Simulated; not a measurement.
# O6Zn2Ge2, PBEsol: a self-consistent calculation at fixed positions

Program: an electronic-structure code (development build), plane waves with its own PAW datasets. The cell is a known structure type with other elements put in, at an estimated volume. It was generated, and needn't be a real material.

## Input

Lengths are in Å, energies in eV and positions fractional. Keys for the starting density, mixing and convergence are left out.

```yaml
crystal:
  lattice:
    - [2.405611, 4.166641, 0.0]
    - [-2.405611, 4.166641, 0.0]
    - [0.0, -2.777757, 4.696603]
  atoms:
    - { symbol: O, position: [0.5621, 0.9638, 0.7149] }
    - { symbol: O, position: [0.189, 0.5621, 0.7149] }
    - { symbol: O, position: [0.9638, 0.189, 0.7149] }
    - { symbol: O, position: [0.4379, 0.0362, 0.2851] }
    - { symbol: O, position: [0.811, 0.4379, 0.2851] }
    - { symbol: O, position: [0.0362, 0.811, 0.2851] }
    - { symbol: Zn, position: [0.36694, 0.36694, 0.10082] }
    - { symbol: Zn, position: [0.63306, 0.63306, 0.89918] }
    - { symbol: Ge, position: [0.15927, 0.15927, 0.47781] }
    - { symbol: Ge, position: [0.84073, 0.84073, 0.52219] }
kpoints:
  mp_grid: { grid: [5, 5, 4], shift: [0.0, 0.0, 0.0] }
magnetization:
  spin_polarized: false
scf:
  occupations: { method: fermi_dirac }
  lower_state_search: "off"
hamiltonian:
  pseudopotentials: { kind: paw }
  xc: pbesol
basis:
  ecutwfc: 420
```

## Result

- Free energy: -18433.3403 eV per cell, -1843.3340 eV per atom (its zero depends on the PAW datasets)
- Energy extrapolated to zero smearing: -18433.3403 eV per cell
- Valence electrons: 88
- k-points at the start of the run: 51
- Spin: not polarised

Electrons near each atom are the smooth valence density's integral over a sphere (radii in Å: O 0.95, Zn 1.40, Ge 1.40). The spheres may overlap, only waves up to 11 Å⁻¹ are summed, and the values aren't ionic charges.

| Atom | Electrons |
|---|---|
| O 1 | 5.86 |
| O 2 | 5.86 |
| O 3 | 5.86 |
| O 4 | 5.86 |
| O 5 | 5.86 |
| O 6 | 5.86 |
| Zn 7 | 11.34 |
| Zn 8 | 11.34 |
| Ge 9 | 15.80 |
| Ge 10 | 15.80 |

Long-wave Fourier components of the smooth valence density, as its integral over the cell times exp(-iG·r), in electrons:

| h k l | d, Å | Re | Im |
|---|---|---|---|
| 0 0 1 | 4.697 | -13.7 | 0.00 |
| 0 1 0 | 3.996 | 3.34 | 0.00 |
| 1 1 -1 | 3.996 | 3.34 | 0.00 |
| 1 0 0 | 3.996 | 3.34 | 0.00 |
| 0 1 -1 | 3.586 | -14.5 | 0.00 |
| 1 1 0 | 3.586 | -14.5 | 0.00 |
| 1 0 -1 | 3.586 | -14.5 | 0.00 |
| 0 1 1 | 2.690 | -25.3 | 0.00 |
| 1 1 -2 | 2.690 | -25.3 | 0.00 |
| 1 0 1 | 2.690 | -25.3 | 0.00 |
| 1 2 -1 | 2.406 | 21.2 | 0.00 |
| 1 -1 0 | 2.406 | 21.2 | 0.00 |
| 2 1 -1 | 2.406 | 21.2 | 0.00 |
| 0 0 2 | 2.348 | 0.23 | 0.00 |

This state isn't known to be the ground state.
